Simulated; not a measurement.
# P2Eu2Au2, HSE06: a self-consistent calculation at fixed positions

Program: an electronic-structure code (development build), plane waves with its own PAW datasets. The cell is strained, with displaced atoms. It was generated, and needn't be a real material.

## Input

Lengths are in Å, energies in eV and positions fractional. Keys for the starting density, mixing and convergence are left out.

```yaml
crystal:
  lattice:
    - [4.357342, -0.058131, 0.017333]
    - [-2.229014, 3.785683, 0.02089]
    - [0.033188, 0.065346, 8.350036]
  atoms:
    - { symbol: P, position: [0.334567, 0.676794, 0.247262] }
    - { symbol: P, position: [0.678705, 0.33311, 0.742032] }
    - { symbol: Eu, position: [0.009436, 0.00586, 0.99997], spin: 7.0 }
    - { symbol: Eu, position: [0.035431, 0.032789, 0.501678], spin: 7.0 }
    - { symbol: Au, position: [0.32301, 0.662669, 0.745384] }
    - { symbol: Au, position: [0.655424, 0.335617, 0.243996] }
kpoints:
  mp_grid: { grid: [3, 3, 1], shift: [0, 0, 0] }
magnetization:
  spin_polarized: true
scf:
  occupations: { method: fermi_dirac }
hamiltonian:
  pseudopotentials: { kind: paw }
  xc: hse06
basis:
  ecutwfc: 420
```

## Result

The hybrid ran on the mesh above. Its free energy and density were then corrected to a 5×5×2 mesh, by adding the change that a PBE run showed between the two meshes.

- Free energy: -45360.0892 eV per cell, -7560.0149 eV per atom (its zero depends on the PAW datasets)
- Valence electrons: 82
- k-points at the start of the run: 5
- Spin: collinear
- Total spin moment of the cell: about 13.9 μB

Electrons near each atom are the smooth valence density's integral over a sphere (radii in Å: P 1.39, Eu 1.40, Au 1.40). The spheres may overlap, only waves up to 11 Å⁻¹ are summed, and the values aren't ionic charges. The spin moments are the program's own, from other spheres that don't overlap.

| Atom | Electrons | Spin moment, μB |
|---|---|---|
| P 1 | 4.60 | -0.08 |
| P 2 | 4.63 | -0.06 |
| Eu 3 | 14.83 | 6.91 |
| Eu 4 | 14.84 | 6.90 |
| Au 5 | 18.03 | -0.03 |
| Au 6 | 18.01 | -0.04 |

Long-wave Fourier components of the smooth valence density, as its integral over the cell times exp(-iG·r), in electrons:

| h k l | d, Å | Re | Im |
|---|---|---|---|
| 0 0 1 | 8.349 | 0.01 | 0.16 |
| 0 0 2 | 4.175 | -10.6 | -2.63 |
| 1 -1 0 | 3.813 | 6.88 | -1.27 |
| 0 1 0 | 3.755 | 6.02 | -2.82 |
| 1 0 0 | 3.725 | 6.38 | -4.09 |
| 1 -1 -1 | 3.469 | 19.1 | 0.67 |
| 1 -1 1 | 3.467 | -19.0 | -2.07 |
| 0 1 1 | 3.445 | -18.0 | 1.09 |
| 1 0 1 | 3.421 | 18.5 | 4.18 |
| 0 1 -1 | 3.405 | 18.3 | 1.35 |
| 1 0 -1 | 3.383 | -18.1 | 0.55 |
| 1 -1 -2 | 2.816 | 31.0 | -0.34 |
| 0 1 2 | 2.814 | 30.8 | -1.55 |
| 1 -1 2 | 2.814 | 30.4 | 0.89 |

This state isn't known to be the ground state.
